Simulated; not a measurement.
# Co2MoB4, HSE06: a self-consistent calculation at fixed positions

Program: an electronic-structure code (development build), plane waves with its own PAW datasets. The cell is strained, with displaced atoms. It was generated, and needn't be a real material.

## Input

Lengths are in Å, energies in eV and positions fractional. Keys for the starting density, mixing and convergence are left out.

```yaml
crystal:
  lattice:
    - [0.003098, -0.008926, 2.993165]
    - [3.069159, 0.013564, 0.003161]
    - [1.560718, 6.338164, -1.513591]
  atoms:
    - { symbol: Co, position: [0.184747, 0.824976, 0.361805] }
    - { symbol: Co, position: [0.828033, 0.160475, 0.633678] }
    - { symbol: Mo, position: [0.535152, 0.978999, 0.010926] }
    - { symbol: B, position: [0.370469, 0.65504, 0.757885] }
    - { symbol: B, position: [0.599312, 0.336543, 0.276251] }
    - { symbol: B, position: [0.953168, 0.543989, 0.883082] }
    - { symbol: B, position: [0.029441, 0.389693, 0.104126] }
kpoints:
  mp_grid: { grid: [4, 4, 2], shift: [0, 0, 0] }
magnetization:
  spin_polarized: false
scf:
  occupations: { method: cold, width: 0.0238 }
hamiltonian:
  pseudopotentials: { kind: paw }
  xc: hse06
basis:
  ecutwfc: 420
```

## Result

The hybrid ran on the mesh above. Its free energy and density were then corrected to a 6×6×3 mesh, by adding the change that a PBE run showed between the two meshes.

- Free energy: -15828.3609 eV per cell, -2261.1944 eV per atom (its zero depends on the PAW datasets)
- Valence electrons: 60
- k-points at the start of the run: 20
- Spin: not polarised

Electrons near each atom are the smooth valence density's integral over a sphere (radii in Å: Co 1.39, Mo 1.40, B 1.15). The spheres may overlap, only waves up to 11 Å⁻¹ are summed, and the values aren't ionic charges.

| Atom | Electrons |
|---|---|
| Co 1 | 17.18 |
| Co 2 | 17.06 |
| Mo 3 | 13.62 |
| B 4 | 3.39 |
| B 5 | 3.19 |
| B 6 | 4.14 |
| B 7 | 4.10 |

Long-wave Fourier components of the smooth valence density, as its integral over the cell times exp(-iG·r), in electrons:

| h k l | d, Å | Re | Im |
|---|---|---|---|
| 0 0 1 | 6.327 | -5.16 | -0.93 |
| 0 0 2 | 3.163 | 2.17 | -0.52 |
| 0 1 1 | 2.989 | 11.0 | 0.45 |
| 0 1 0 | 2.977 | 16.2 | 1.03 |
| 1 0 -1 | 2.917 | 3.32 | 0.34 |
| 1 0 0 | 2.909 | 4.28 | 1.16 |
| 0 1 2 | 2.492 | -15.0 | -2.30 |
| 0 1 -1 | 2.471 | -15.3 | 0.65 |
| 1 0 -2 | 2.448 | -25.0 | 2.50 |
| 1 0 1 | 2.434 | -24.7 | 2.38 |
| 1 1 0 | 2.145 | 15.2 | 0.31 |
| 1 -1 -1 | 2.141 | 15.1 | -0.08 |
| 0 0 3 | 2.109 | 21.0 | -0.39 |
| 1 -1 -2 | 2.034 | -19.5 | 2.85 |

This state isn't known to be the ground state.
